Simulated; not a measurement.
# Ga4ErV2, r2SCAN: a self-consistent calculation at fixed positions

Program: an electronic-structure code (development build), plane waves with its own PAW datasets. The cell matches entry 1524857 of the Crystallography Open Database, at 1.016 times its volume per atom.

## Input

Lengths are in Å, energies in eV and positions fractional. Keys for the starting density, mixing and convergence are left out.

```yaml
crystal:
  lattice:
    - [0.0, 0.0, 5.264902]
    - [3.310042, -3.310042, 2.632451]
    - [3.310042, 3.310042, -2.632451]
  atoms:
    - { symbol: Ga, position: [0.302, 0.0, 0.604] }
    - { symbol: Ga, position: [0.302, 0.396, 0.0] }
    - { symbol: Ga, position: [0.698, 0.0, 0.396] }
    - { symbol: Ga, position: [0.698, 0.604, 0.0] }
    - { symbol: Er, position: [0.0, 0.0, 0.0] }
    - { symbol: V, position: [0.75, 0.5, 0.5] }
    - { symbol: V, position: [0.25, 0.5, 0.5] }
kpoints:
  mp_grid: { grid: [5, 4, 4], shift: [0.5, 0.0, 0.0] }
magnetization:
  spin_polarized: false
scf:
  occupations: { method: fermi_dirac }
  lower_state_search: standard
hamiltonian:
  pseudopotentials: { kind: paw }
  xc: r2scan
basis:
  ecutwfc: 500
```

## Result

- Free energy: -33094.8668 eV per cell, -4727.8381 eV per atom (its zero depends on the PAW datasets)
- Energy extrapolated to zero smearing: -33094.6175 eV per cell
- Valence electrons: 100
- k-points at the start of the run: 27
- Spin: not polarised

Electrons near each atom are the smooth valence density's integral over a sphere (radii in Å: Ga 1.40, Er 1.40, V 1.40). The spheres may overlap, only waves up to 11 Å⁻¹ are summed, and the values aren't ionic charges.

| Atom | Electrons |
|---|---|
| Ga 1 | 12.30 |
| Ga 2 | 12.30 |
| Ga 3 | 12.30 |
| Ga 4 | 12.30 |
| Er 5 | 20.09 |
| V 6 | 12.13 |
| V 7 | 12.13 |

Long-wave Fourier components of the smooth valence density, as its integral over the cell times exp(-iG·r), in electrons:

| h k l | d, Å | Re | Im |
|---|---|---|---|
| 0 0 1 | 4.681 | 1.26 | 0.00 |
| 0 1 0 | 4.681 | 1.26 | 0.00 |
| 1 0 0 | 4.121 | 3.74 | 0.00 |
| 1 0 -1 | 4.121 | 3.74 | 0.00 |
| 1 1 0 | 4.121 | 3.74 | 0.00 |
| 1 1 -1 | 4.121 | 3.74 | 0.00 |
| 0 1 1 | 3.310 | 2.78 | 0.00 |
| 0 1 -1 | 3.310 | 2.78 | 0.00 |
| 2 1 -1 | 2.632 | 32.3 | 0.00 |
| 1 0 1 | 2.581 | 21.4 | 0.00 |
| 1 0 -2 | 2.581 | 21.4 | 0.00 |
| 1 1 1 | 2.581 | 21.4 | 0.00 |
| 1 1 -2 | 2.581 | 21.4 | 0.00 |
| 1 2 0 | 2.581 | 21.4 | 0.00 |

This state isn't known to be the ground state.
